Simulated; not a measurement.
# Co2O4, PBE +U with spin-orbit coupling: a self-consistent calculation at fixed positions

Program: an electronic-structure code (development build), plane waves with its own PAW datasets. The cell is a known structure type with other elements put in, at an estimated volume. It was generated, and needn't be a real material.

## Input

Lengths are in Å, energies in eV and positions fractional. Keys for the starting density, mixing and convergence are left out.

```yaml
crystal:
  lattice:
    - [4.52816044, 0.0, 0.0]
    - [0.0, 4.52816044, 0.0]
    - [0.0, 0.0, 2.97659386]
  atoms:
    - { symbol: Co, position: [0.0, 0.0, 0.0] }
    - { symbol: Co, position: [0.5, 0.5, 0.5] }
    - { symbol: O, position: [0.304, 0.304, 0.0] }
    - { symbol: O, position: [0.696, 0.696, 0.0] }
    - { symbol: O, position: [0.804, 0.196, 0.5] }
    - { symbol: O, position: [0.196, 0.804, 0.5] }
kpoints:
  mp_grid: { grid: [4, 4, 6], shift: [0.5, 0.5, 0.0] }
magnetization:
  noncollinear: true
  spin_orbit: true
scf:
  occupations: { method: fermi_dirac, width: 0.0526 }
hamiltonian:
  pseudopotentials: { kind: paw_fr }
  xc: pbe
  hubbard:
    projectors: all-electron-ortho-atomic
    sites: [{ species: Co, l: d, u: 6.67, j: 0.7 }]
basis:
  ecutwfc: 420
```

## Result

- Free energy: -12509.4311 eV per cell, -2084.9052 eV per atom (its zero depends on the PAW datasets)
- Energy extrapolated to zero smearing: -12509.3825 eV per cell
- Valence electrons: 58
- k-points at the start of the run: 12
- Spin: spinor wavefunctions, with every site's spin moment under 0.01 μB

Electrons near each atom are the smooth valence density's integral over a sphere (radii in Å: Co 1.39, O 0.95). The spheres may overlap, only waves up to 11 Å⁻¹ are summed, and the values aren't ionic charges.

| Atom | Electrons |
|---|---|
| Co 1 | 17.34 |
| Co 2 | 17.34 |
| O 3 | 5.53 |
| O 4 | 5.53 |
| O 5 | 5.53 |
| O 6 | 5.53 |

Eigenvalues of the Hubbard occupation matrices (spin and orbital together):

- Co 1 3d: 0.34 0.34 0.36 0.36 0.96 0.96 0.96 0.96 0.99 0.99
- Co 2 3d: 0.34 0.34 0.36 0.36 0.96 0.96 0.96 0.96 0.99 0.99

Long-wave Fourier components of the smooth valence density, as the integral over the cell of the density times exp(-iG·r), in electrons:

| h k l | d, Å | Re | Im |
|---|---|---|---|
| 1 1 0 | 3.202 | 27.5 | 0.00 |
| 1 -1 0 | 3.202 | 27.5 | 0.00 |
| 0 1 1 | 2.487 | 17.3 | 0.00 |
| 0 1 -1 | 2.487 | 17.3 | 0.00 |
| 1 0 1 | 2.487 | 17.3 | 0.00 |
| 1 0 -1 | 2.487 | 17.3 | 0.00 |
| 0 2 0 | 2.264 | 10.3 | 0.00 |
| 2 0 0 | 2.264 | 10.3 | 0.00 |
| 1 1 1 | 2.180 | -11.7 | 0.00 |
| 1 1 -1 | 2.180 | -11.7 | 0.00 |
| 1 -1 1 | 2.180 | 11.7 | 0.00 |
| 1 -1 -1 | 2.180 | 11.7 | 0.00 |
| 1 2 0 | 2.025 | 7.16 | 0.00 |
| 1 -2 0 | 2.025 | -7.16 | 0.00 |

A later search on this cell and these settings reached a state 220 meV per atom lower, so the state above isn't the ground state.
